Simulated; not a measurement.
# O6Bi2Ag2, PBE: a self-consistent calculation at fixed positions

Program: an electronic-structure code (development build), plane waves with its own PAW datasets. The cell is disordered. It was generated, and needn't be a real material.

## Input

Lengths are in Å, energies in eV and positions fractional. Keys for the starting density, mixing and convergence are left out.

```yaml
crystal:
  lattice:
    - [5.504884, -0.815834, 0.42409]
    - [0.628862, 5.880289, 2.007913]
    - [0.058713, 0.265084, 5.165645]
  atoms:
    - { symbol: O, position: [0.761104, 0.106348, 0.424899] }
    - { symbol: O, position: [0.30071, 0.641538, 0.292351] }
    - { symbol: O, position: [0.064278, 0.935892, 0.768396] }
    - { symbol: O, position: [0.093577, 0.839315, 0.43719] }
    - { symbol: O, position: [0.091474, 0.489207, 0.107939] }
    - { symbol: O, position: [0.122466, 0.170743, 0.378718] }
    - { symbol: Bi, position: [0.957777, 0.354643, 0.724196] }
    - { symbol: Bi, position: [0.441684, 0.702784, 0.743081] }
    - { symbol: Ag, position: [0.757103, 0.731959, 0.200698] }
    - { symbol: Ag, position: [0.435201, 0.158192, 0.994368] }
kpoints:
  mp_grid: { grid: [3, 3, 4], shift: [0.5, 0.5, 0.0] }
magnetization:
  spin_polarized: false
scf:
  occupations: { method: fermi_dirac }
  lower_state_search: "off"
hamiltonian:
  pseudopotentials: { kind: paw }
  xc: pbe
basis:
  ecutwfc: 420
```

## Result

- Free energy: -43357.5816 eV per cell, -4335.7582 eV per atom (its zero depends on the PAW datasets)
- Energy extrapolated to zero smearing: -43357.4806 eV per cell
- Valence electrons: 104
- k-points at the start of the run: 19
- Spin: not polarised

Electrons near each atom are the smooth valence density's integral over a sphere (radii in Å: O 0.95, Bi 1.40, Ag 1.40). The spheres may overlap, only waves up to 11 Å⁻¹ are summed, and the values aren't ionic charges.

| Atom | Electrons |
|---|---|
| O 1 | 5.26 |
| O 2 | 5.31 |
| O 3 | 5.33 |
| O 4 | 5.29 |
| O 5 | 5.35 |
| O 6 | 5.25 |
| Bi 7 | 12.48 |
| Bi 8 | 12.50 |
| Ag 9 | 17.81 |
| Ag 10 | 17.80 |

Long-wave Fourier components of the smooth valence density, as its integral over the cell times exp(-iG·r), in electrons:

| h k l | d, Å | Re | Im |
|---|---|---|---|
| 0 1 0 | 5.795 | 2.34 | 7.04 |
| 1 0 0 | 5.557 | 2.63 | -2.81 |
| 0 0 1 | 4.785 | 8.34 | -3.83 |
| 0 1 1 | 4.634 | 10.7 | -7.51 |
| 1 -1 0 | 4.108 | 1.98 | 3.35 |
| 1 1 0 | 3.920 | -12.7 | -4.35 |
| 1 0 1 | 3.801 | -6.99 | -3.78 |
| 1 1 1 | 3.651 | -8.83 | 25.0 |
| 1 -1 -1 | 3.473 | 6.21 | -0.54 |
| 1 0 -1 | 3.473 | -24.9 | -0.54 |
| 0 1 -1 | 3.157 | -11.7 | -5.39 |
| 0 2 1 | 3.029 | -17.0 | -2.52 |
| 0 2 0 | 2.897 | -22.0 | -15.2 |
| 1 -1 1 | 2.852 | -4.08 | -25.3 |

This state isn't known to be the ground state.
